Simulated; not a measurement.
# B3C2Y2, a composed functional: a self-consistent calculation at fixed positions

Program: an electronic-structure code (development build), plane waves with its own PAW datasets. The cell is strained, with displaced atoms. It was generated, and needn't be a real material.

## Input

Lengths are in Å, energies in eV and positions fractional. Keys for the starting density, mixing and convergence are left out.

```yaml
crystal:
  lattice:
    - [3.340646, 0.011454, -0.011462]
    - [1.647171, -6.75702, -0.03263]
    - [0.012223, -0.014191, -3.578067]
  atoms:
    - { symbol: B, position: [0.006037, 0.995938, 0.00132] }
    - { symbol: C, position: [0.1067, 0.783362, 0.004196] }
    - { symbol: C, position: [0.891625, 0.208666, 0.995645] }
    - { symbol: B, position: [0.219621, 0.558919, 0.016064] }
    - { symbol: B, position: [0.782081, 0.439964, 0.997884] }
    - { symbol: "Y", position: [0.380798, 0.272013, 0.497592] }
    - { symbol: "Y", position: [0.626096, 0.733027, 0.485473] }
kpoints:
  mp_grid: { grid: [4, 2, 3], shift: [0, 0, 0] }
magnetization:
  spin_polarized: false
scf:
  occupations: { method: fermi_dirac, width: 0.0176 }
hamiltonian:
  pseudopotentials: { kind: paw }
  xc:
    exchange: pbe
    correlation: pbe
    exx: { coeff: 0.242, omega: 0.235 }
basis:
  ecutwfc: 420
```

## Result

The hybrid ran on the mesh above. Its free energy and density were then corrected to a 6×3×5 mesh, by adding the change that a PBE run showed between the two meshes.

- Free energy: -8675.5995 eV per cell, -1239.3714 eV per atom (its zero depends on the PAW datasets)
- Valence electrons: 39
- k-points at the start of the run: 14
- Spin: not polarised

Electrons near each atom are the smooth valence density's integral over a sphere (radii in Å: B 1.15, C 1.06, Y 1.40). The spheres may overlap, only waves up to 11 Å⁻¹ are summed, and the values aren't ionic charges.

| Atom | Electrons |
|---|---|
| B 1 | 3.71 |
| C 2 | 4.37 |
| C 3 | 4.31 |
| B 4 | 3.43 |
| B 5 | 3.34 |
| Y 6 | 9.12 |
| Y 7 | 9.12 |

Long-wave Fourier components of the smooth valence density, as its integral over the cell times exp(-iG·r), in electrons:

| h k l | d, Å | Re | Im |
|---|---|---|---|
| 0 1 0 | 6.763 | -2.90 | 0.12 |
| 0 0 1 | 3.578 | -1.67 | -0.86 |
| 0 2 0 | 3.381 | -12.5 | 0.22 |
| 1 0 0 | 3.248 | -1.97 | 0.14 |
| 1 1 0 | 3.238 | -0.64 | 0.38 |
| 0 1 1 | 3.173 | 2.00 | 0.26 |
| 0 1 -1 | 3.152 | 0.73 | -0.13 |
| 1 -1 0 | 2.693 | 5.30 | -0.08 |
| 1 2 0 | 2.675 | 6.14 | -0.50 |
| 0 2 1 | 2.467 | 6.78 | -0.02 |
| 0 2 -1 | 2.448 | 6.85 | -0.70 |
| 1 1 1 | 2.411 | 8.75 | 0.15 |
| 1 0 1 | 2.411 | 9.74 | 0.13 |
| 1 0 -1 | 2.399 | 9.57 | -0.40 |

This state isn't known to be the ground state.
